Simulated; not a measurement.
# CH4, r2SCAN: a self-consistent calculation at fixed positions

Program: an electronic-structure code (development build), plane waves with its own PAW datasets. The system is an isolated atom, molecule or cluster in a periodic box.

## Input

Lengths are in Å, energies in eV and positions fractional. Keys for the starting density, mixing and convergence are left out.

```yaml
crystal:
  lattice:
    - [10.068122, 0.0, 0.0]
    - [0.0, 9.637751, 0.0]
    - [0.0, 0.0, 9.920143]
  atoms:
    - { symbol: C, position: [0.508404936, 0.488867715, 0.506833567] }
    - { symbol: H, position: [0.480198757, 0.542883823, 0.418874926] }
    - { symbol: H, position: [0.5872816, 0.431148237, 0.488626303] }
    - { symbol: H, position: [0.52822946, 0.568851763, 0.581125074] }
    - { symbol: H, position: [0.4127184, 0.43623731, 0.540768378] }
kpoints:
  mp_grid: { grid: [1, 1, 1], shift: [0.0, 0.0, 0.0] }
magnetization:
  spin_polarized: false
scf:
  occupations: { method: fixed }
  lower_state_search: "off"
hamiltonian:
  pseudopotentials: { kind: paw }
  xc: r2scan
basis:
  ecutwfc: 500
```

## Result

- Free energy: -316.3610 eV per cell, -63.2722 eV per atom (its zero depends on the PAW datasets)
- Valence electrons: 8
- k-points at the start of the run: 1
- Spin: not polarised

Electrons near each atom are the smooth valence density's integral over a sphere (radii in Å: C 1.06, H 0.66). The spheres may overlap, only waves up to 11 Å⁻¹ are summed, and the values aren't ionic charges.

| Atom | Electrons |
|---|---|
| C 1 | 4.72 |
| H 2 | 0.92 |
| H 3 | 1.01 |
| H 4 | 0.88 |
| H 5 | 0.82 |

Long-wave Fourier components of the smooth valence density, as its integral over the cell times exp(-iG·r), in electrons:

| h k l | d, Å | Re | Im |
|---|---|---|---|
| 1 0 0 | 10.068 | -7.37 | 0.25 |
| 0 0 1 | 9.920 | -7.38 | 0.34 |
| 0 1 0 | 9.638 | -7.35 | -0.39 |
| 1 0 1 | 7.066 | 6.81 | -0.55 |
| 1 0 -1 | 7.066 | 6.80 | 0.05 |
| 1 1 0 | 6.962 | 6.77 | 0.06 |
| 1 -1 0 | 6.962 | 6.80 | -0.51 |
| 0 1 1 | 6.913 | 6.80 | 0.14 |
| 0 1 -1 | 6.913 | 6.77 | 0.72 |
| 1 1 1 | 5.699 | -6.27 | 0.06 |
| 1 1 -1 | 5.699 | -6.25 | -0.27 |
| 1 -1 1 | 5.699 | -6.27 | 0.90 |
| 1 -1 -1 | 5.699 | -6.27 | 0.21 |
| 2 0 0 | 5.034 | 5.79 | -0.44 |

This state isn't known to be the ground state.
